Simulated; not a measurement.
# Hg2Tl2Cs2S6, a composed functional: a self-consistent calculation at fixed positions

Program: an electronic-structure code (development build), plane waves with its own PAW datasets. The cell is a known structure type with other elements put in, then strained and with its atoms displaced. It was generated, and needn't be a real material.

## Input

Lengths are in Å, energies in eV and positions fractional. Keys for the starting density, mixing and convergence are left out.

```yaml
crystal:
  lattice:
    - [4.158849, -0.001192, 0.108887]
    - [2.081587, -7.860543, -0.288278]
    - [-0.282196, -0.489643, -11.18034]
  atoms:
    - { symbol: Hg, position: [0.478696, 0.09437, 0.753137] }
    - { symbol: Hg, position: [0.560967, 0.892544, 0.252231] }
    - { symbol: Tl, position: [0.053056, 0.006601, 0.009855] }
    - { symbol: Tl, position: [0.984161, 0.997984, 0.509315] }
    - { symbol: Cs, position: [0.73064, 0.505381, 0.754559] }
    - { symbol: Cs, position: [0.247261, 0.489622, 0.240577] }
    - { symbol: S, position: [0.368274, 0.235875, 0.937416] }
    - { symbol: S, position: [0.636438, 0.726358, 0.455374] }
    - { symbol: S, position: [0.632266, 0.746652, 0.040447] }
    - { symbol: S, position: [0.367809, 0.242663, 0.549488] }
    - { symbol: S, position: [0.031454, 0.882227, 0.752075] }
    - { symbol: S, position: [0.90143, 0.140635, 0.242198] }
kpoints:
  mp_grid: { grid: [5, 3, 2], shift: [0.0, 0.0, 0.5] }
magnetization:
  spin_polarized: false
scf:
  occupations: { method: fermi_dirac }
  lower_state_search: "off"
hamiltonian:
  pseudopotentials: { kind: paw }
  xc: { exchange: rpw86, correlation: none }
basis:
  ecutwfc: 420
```

## Result

- Free energy: -66993.0390 eV per cell, -5582.7532 eV per atom (its zero depends on the PAW datasets)
- Energy extrapolated to zero smearing: -66993.0038 eV per cell
- Valence electrons: 120
- k-points at the start of the run: 15
- Spin: not polarised

Electrons near each atom are the smooth valence density's integral over a sphere (radii in Å: Hg 1.40, Tl 1.40, Cs 1.40, S 1.32). The spheres may overlap, only waves up to 11 Å⁻¹ are summed, and the values aren't ionic charges.

| Atom | Electrons |
|---|---|
| Hg 1 | 18.67 |
| Hg 2 | 18.50 |
| Tl 3 | 11.12 |
| Tl 4 | 11.07 |
| Cs 5 | 6.65 |
| Cs 6 | 6.65 |
| S 7 | 5.26 |
| S 8 | 5.13 |
| S 9 | 5.13 |
| S 10 | 5.19 |
| S 11 | 5.24 |
| S 12 | 5.14 |

Long-wave Fourier components of the smooth valence density, as its integral over the cell times exp(-iG·r), in electrons:

| h k l | d, Å | Re | Im |
|---|---|---|---|
| 0 0 1 | 11.137 | 1.01 | 0.87 |
| 0 1 0 | 7.837 | 45.2 | 0.12 |
| 0 1 1 | 6.690 | 19.7 | 0.98 |
| 0 1 -1 | 6.161 | -18.4 | -2.67 |
| 0 0 2 | 5.569 | -19.8 | -1.24 |
| 0 1 2 | 4.739 | -2.31 | -1.34 |
| 0 1 -2 | 4.363 | -2.59 | 1.44 |
| 1 1 0 | 4.020 | -15.3 | 0.35 |
| 1 0 0 | 4.012 | -15.7 | 3.13 |
| 0 2 0 | 3.919 | 19.8 | -1.69 |
| 1 0 -1 | 3.865 | -5.08 | -2.39 |
| 1 1 -1 | 3.815 | 7.40 | -4.28 |
| 0 2 1 | 3.802 | 21.7 | 1.83 |
| 1 1 1 | 3.748 | -8.74 | -3.04 |

This state isn't known to be the ground state.
